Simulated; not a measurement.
# Dy2Sb4S8Br2, PBE: a self-consistent calculation at fixed positions

Program: an electronic-structure code (development build), plane waves with its own PAW datasets. The cell is a known structure type with other elements put in, at an estimated volume. It was generated, and needn't be a real material.

## Input

Lengths are in Å, energies in eV and positions fractional. Keys for the starting density, mixing and convergence are left out.

```yaml
crystal:
  lattice:
    - [0.0, 3.857164, 0.0]
    - [10.062838, -1.928582, 0.0]
    - [-4.401276, 1.928582, -10.159302]
  atoms:
    - { symbol: Dy, position: [0.33668, 0.10714, 0.43378] }
    - { symbol: Dy, position: [0.66332, 0.89286, 0.56622] }
    - { symbol: Sb, position: [0.04659, 0.31008, 0.2169] }
    - { symbol: Sb, position: [0.95341, 0.68992, 0.7831] }
    - { symbol: Sb, position: [0.70494, 0.31292, 0.90304] }
    - { symbol: Sb, position: [0.29506, 0.68708, 0.09696] }
    - { symbol: S, position: [0.2123, 0.0764, 0.6518] }
    - { symbol: S, position: [0.7877, 0.9236, 0.3482] }
    - { symbol: S, position: [0.3195, 0.5075, 0.8685] }
    - { symbol: S, position: [0.6805, 0.4925, 0.1315] }
    - { symbol: S, position: [0.1013, 0.1779, 0.9753] }
    - { symbol: S, position: [0.8987, 0.8221, 0.0247] }
    - { symbol: S, position: [0.4634, 0.139, 0.2122] }
    - { symbol: S, position: [0.5366, 0.861, 0.7878] }
    - { symbol: Br, position: [0.89602, 0.32676, 0.53472] }
    - { symbol: Br, position: [0.10398, 0.67324, 0.46528] }
kpoints:
  mp_grid: { grid: [5, 2, 2], shift: [0.0, 0.5, 0.5] }
magnetization:
  spin_polarized: false
scf:
  occupations: { method: fermi_dirac, width: 0.0122 }
  lower_state_search: "off"
hamiltonian:
  pseudopotentials: { kind: paw }
  xc: pbe
basis:
  ecutwfc: 420
```

## Result

- Free energy: -59935.8714 eV per cell, -3745.9920 eV per atom (its zero depends on the PAW datasets)
- Energy extrapolated to zero smearing: -59935.8521 eV per cell
- Valence electrons: 162
- k-points at the start of the run: 10
- Spin: not polarised

Electrons near each atom are the smooth valence density's integral over a sphere (radii in Å: Dy 1.40, Sb 1.40, S 1.32, Br 1.40). The spheres may overlap, only waves up to 11 Å⁻¹ are summed, and the values aren't ionic charges.

| Atom | Electrons |
|---|---|
| Dy 1 | 18.09 |
| Dy 2 | 18.09 |
| Sb 3 | 12.96 |
| Sb 4 | 12.96 |
| Sb 5 | 12.93 |
| Sb 6 | 12.93 |
| S 7 | 5.45 |
| S 8 | 5.45 |
| S 9 | 5.31 |
| S 10 | 5.31 |
| S 11 | 5.30 |
| S 12 | 5.30 |
| S 13 | 5.34 |
| S 14 | 5.34 |
| Br 15 | 6.12 |
| Br 16 | 6.12 |

Long-wave Fourier components of the smooth valence density, as its integral over the cell times exp(-iG·r), in electrons:

| h k l | d, Å | Re | Im |
|---|---|---|---|
| 0 0 1 | 10.159 | -3.71 | 0.00 |
| 0 1 0 | 9.234 | 13.2 | 0.00 |
| 0 1 -1 | 8.790 | -18.1 | 0.00 |
| 0 1 1 | 5.784 | -53.8 | 0.00 |
| 0 1 -2 | 5.461 | -3.38 | 0.00 |
| 0 0 2 | 5.080 | 14.9 | 0.00 |
| 0 2 -1 | 5.022 | -11.7 | 0.00 |
| 0 2 0 | 4.617 | -24.4 | 0.00 |
| 0 2 -2 | 4.395 | -5.88 | 0.00 |
| 0 1 2 | 3.851 | 30.3 | 0.00 |
| 1 0 0 | 3.768 | 2.76 | 0.00 |
| 1 -1 1 | 3.768 | 2.75 | 0.00 |
| 0 1 -3 | 3.688 | -14.7 | 0.00 |
| 0 2 1 | 3.687 | -26.4 | 0.00 |

This state isn't known to be the ground state.
